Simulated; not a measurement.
# NbH2, PBE: a self-consistent calculation at fixed positions

Program: an electronic-structure code (development build), plane waves with its own PAW datasets. The cell is disordered. It was generated, and needn't be a real material.

## Input

Lengths are in Å, energies in eV and positions fractional. Keys for the starting density, mixing and convergence are left out.

```yaml
crystal:
  lattice:
    - [3.085657, -0.317219, 0.483804]
    - [0.152453, 3.164005, 0.069076]
    - [0.392868, 0.140543, 2.698352]
  atoms:
    - { symbol: Nb, position: [0.516042, 0.282074, 0.291367] }
    - { symbol: H, position: [0.238738, 0.73776, 0.734582] }
    - { symbol: H, position: [0.85763, 0.788343, 0.447397] }
kpoints:
  mp_grid: { grid: [6, 6, 7], shift: [0.5, 0.5, 0.5] }
magnetization:
  spin_polarized: true
  magnetic_field: -79.92
scf:
  occupations: { method: fermi_dirac, width: 0.0995 }
hamiltonian:
  pseudopotentials: { kind: paw }
  xc: pbe
basis:
  ecutwfc: 420
```

## Result

- Free energy: -4582.9281 eV per cell, -1527.6427 eV per atom (its zero depends on the PAW datasets)
- Energy extrapolated to zero smearing: -4582.9018 eV per cell
- Valence electrons: 15
- k-points at the start of the run: 126
- Spin: collinear, with every site's spin moment under 0.01 μB

Electrons near each atom are the smooth valence density's integral over a sphere (radii in Å: Nb 1.40, H 0.66). The spheres may overlap, only waves up to 11 Å⁻¹ are summed, and the values aren't ionic charges.

| Atom | Electrons |
|---|---|
| Nb 1 | 11.42 |
| H 2 | 0.64 |
| H 3 | 0.64 |

Long-wave Fourier components of the smooth valence density, as its integral over the cell times exp(-iG·r), in electrons:

| h k l | d, Å | Re | Im |
|---|---|---|---|
| 0 1 0 | 3.149 | -1.31 | -5.70 |
| 1 0 0 | 2.997 | -6.31 | 0.54 |
| 0 0 1 | 2.602 | -2.13 | -5.06 |
| 1 0 1 | 2.333 | 2.12 | 4.05 |
| 1 -1 0 | 2.259 | 0.45 | -4.79 |
| 0 1 1 | 2.111 | -3.99 | 1.23 |
| 1 1 0 | 2.092 | 1.38 | 4.30 |
| 0 1 -1 | 1.915 | 3.52 | -0.18 |
| 1 1 1 | 1.901 | 3.03 | -1.55 |
| 1 -1 1 | 1.849 | -3.41 | 0.10 |
| 1 0 -1 | 1.729 | -0.19 | -2.83 |
| 1 -1 -1 | 1.591 | 1.86 | 1.19 |
| 0 2 0 | 1.575 | -2.57 | 0.98 |
| 2 0 1 | 1.504 | -0.63 | -2.09 |

This state isn't known to be the ground state.
